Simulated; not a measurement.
# La2As2O8, r2SCAN with spin-orbit coupling: a self-consistent calculation at fixed positions

Program: an electronic-structure code (development build), plane waves with its own PAW datasets. The cell is a known structure type with other elements put in, then strained and with its atoms displaced. It was generated, and needn't be a real material.

## Input

Lengths are in Å, energies in eV and positions fractional. Keys for the starting density, mixing and convergence are left out.

```yaml
crystal:
  lattice:
    - [-3.610503, 3.50961, 3.141852]
    - [3.583169, -3.523592, 3.126604]
    - [3.633606, 3.546696, -3.157821]
  atoms:
    - { symbol: La, position: [0.868432, 0.119493, 0.742073] }
    - { symbol: La, position: [0.111749, 0.874143, 0.254404] }
    - { symbol: As, position: [0.600179, 0.357971, 0.240618] }
    - { symbol: As, position: [0.365229, 0.619954, 0.750425] }
    - { symbol: O, position: [0.285357, 0.209547, 0.074028] }
    - { symbol: O, position: [0.200074, 0.627161, 0.92172] }
    - { symbol: O, position: [0.644562, 0.224431, 0.416866] }
    - { symbol: O, position: [0.209837, 0.269083, 0.560923] }
    - { symbol: O, position: [0.714424, 0.786427, 0.935684] }
    - { symbol: O, position: [0.767585, 0.702709, 0.423366] }
    - { symbol: O, position: [0.346162, 0.800639, 0.565743] }
    - { symbol: O, position: [0.807875, 0.380695, 0.092811] }
kpoints:
  mp_grid: { grid: [4, 4, 4], shift: [0.5, 0.0, 0.0] }
magnetization:
  noncollinear: true
  spin_orbit: true
scf:
  occupations: { method: fermi_dirac }
hamiltonian:
  pseudopotentials: { kind: paw_fr }
  xc: r2scan
basis:
  ecutwfc: 500
```

## Result

- Free energy: -26780.1860 eV per cell, -2231.6822 eV per atom (its zero depends on the PAW datasets)
- Energy extrapolated to zero smearing: -26780.1860 eV per cell
- Valence electrons: 100
- k-points at the start of the run: 32
- Spin: spinor wavefunctions, with every site's spin moment under 0.01 μB

Electrons near each atom are the smooth valence density's integral over a sphere (radii in Å: La 1.40, As 1.40, O 0.95). The spheres may overlap, only waves up to 11 Å⁻¹ are summed, and the values aren't ionic charges.

| Atom | Electrons |
|---|---|
| La 1 | 8.25 |
| La 2 | 8.40 |
| As 3 | 18.76 |
| As 4 | 17.03 |
| O 5 | 6.15 |
| O 6 | 5.92 |
| O 7 | 6.13 |
| O 8 | 5.87 |
| O 9 | 5.90 |
| O 10 | 5.92 |
| O 11 | 5.83 |
| O 12 | 5.87 |

Long-wave Fourier components of the smooth valence density, as its integral over the cell times exp(-iG·r), in electrons:

| h k l | d, Å | Re | Im |
|---|---|---|---|
| 0 0 1 | 5.061 | -0.21 | -1.85 |
| 1 -1 0 | 5.029 | 0.77 | -1.44 |
| 1 0 -1 | 4.753 | -12.0 | -1.03 |
| 0 1 0 | 4.712 | -11.4 | -1.11 |
| 0 1 -1 | 4.697 | 11.3 | 0.39 |
| 1 0 0 | 4.676 | -11.1 | -1.37 |
| 1 -1 -1 | 3.608 | 39.8 | 1.50 |
| 1 -1 1 | 3.528 | -38.7 | -1.04 |
| 1 1 -1 | 3.134 | -2.11 | 1.25 |
| 1 0 -2 | 2.876 | 17.1 | 0.04 |
| 2 -1 -1 | 2.860 | -16.8 | -1.52 |
| 0 1 1 | 2.854 | -20.0 | 0.21 |
| 1 -2 0 | 2.846 | 19.2 | 0.25 |
| 0 1 -2 | 2.843 | 18.8 | 1.92 |

This state isn't known to be the ground state.
